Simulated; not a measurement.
# MnGe2, r2SCAN: a self-consistent calculation at fixed positions

Program: an electronic-structure code (development build), plane waves with its own PAW datasets. The cell is a known structure type with other elements put in, at an estimated volume. It was generated, and needn't be a real material.

## Input

Lengths are in Å, energies in eV and positions fractional. Keys for the starting density, mixing and convergence are left out.

```yaml
crystal:
  lattice:
    - [0.0, 3.20875618, 0.0]
    - [3.20875618, 0.0, 0.0]
    - [1.60437859, 1.60437859, -3.94125535]
  atoms:
    - { symbol: Mn, position: [0.0, 0.0, 0.0] }
    - { symbol: Ge, position: [0.333, 0.333, 0.334] }
    - { symbol: Ge, position: [0.667, 0.667, 0.666] }
kpoints:
  mp_grid: { grid: [6, 6, 5], shift: [0.5, 0.5, 0.5] }
magnetization:
  spin_polarized: false
scf:
  occupations: { method: fermi_dirac }
  lower_state_search: "off"
hamiltonian:
  pseudopotentials: { kind: paw }
  xc: r2scan
basis:
  ecutwfc: 500
```

## Result

- Free energy: -12508.5894 eV per cell, -4169.5298 eV per atom (its zero depends on the PAW datasets)
- Energy extrapolated to zero smearing: -12508.5332 eV per cell
- Valence electrons: 43
- k-points at the start of the run: 54
- Spin: not polarised

Electrons near each atom are the smooth valence density's integral over a sphere (radii in Å: Mn 1.40, Ge 1.40). The spheres may overlap, only waves up to 11 Å⁻¹ are summed, and the values aren't ionic charges.

| Atom | Electrons |
|---|---|
| Mn 1 | 14.80 |
| Ge 2 | 13.28 |
| Ge 3 | 13.28 |

Long-wave Fourier components of the smooth valence density, as its integral over the cell times exp(-iG·r), in electrons:

| h k l | d, Å | Re | Im |
|---|---|---|---|
| 0 0 1 | 3.941 | 0.90 | 0.00 |
| 0 1 1 | 2.972 | 0.82 | 0.00 |
| 1 0 1 | 2.972 | 0.82 | 0.00 |
| 0 1 0 | 2.972 | 0.82 | 0.00 |
| 1 0 0 | 2.972 | 0.82 | 0.00 |
| 1 1 1 | 2.269 | 24.5 | 0.00 |
| 1 -1 0 | 2.269 | 24.5 | 0.00 |
| 1 0 2 | 2.033 | 22.3 | 0.00 |
| 0 1 -1 | 2.033 | 22.3 | 0.00 |
| 1 0 -1 | 2.033 | 22.3 | 0.00 |
| 0 1 2 | 2.033 | 22.3 | 0.00 |
| 0 0 2 | 1.971 | 0.18 | 0.00 |
| 1 1 2 | 1.966 | 0.05 | 0.00 |
| 1 1 0 | 1.966 | 0.05 | 0.00 |

This state isn't known to be the ground state.
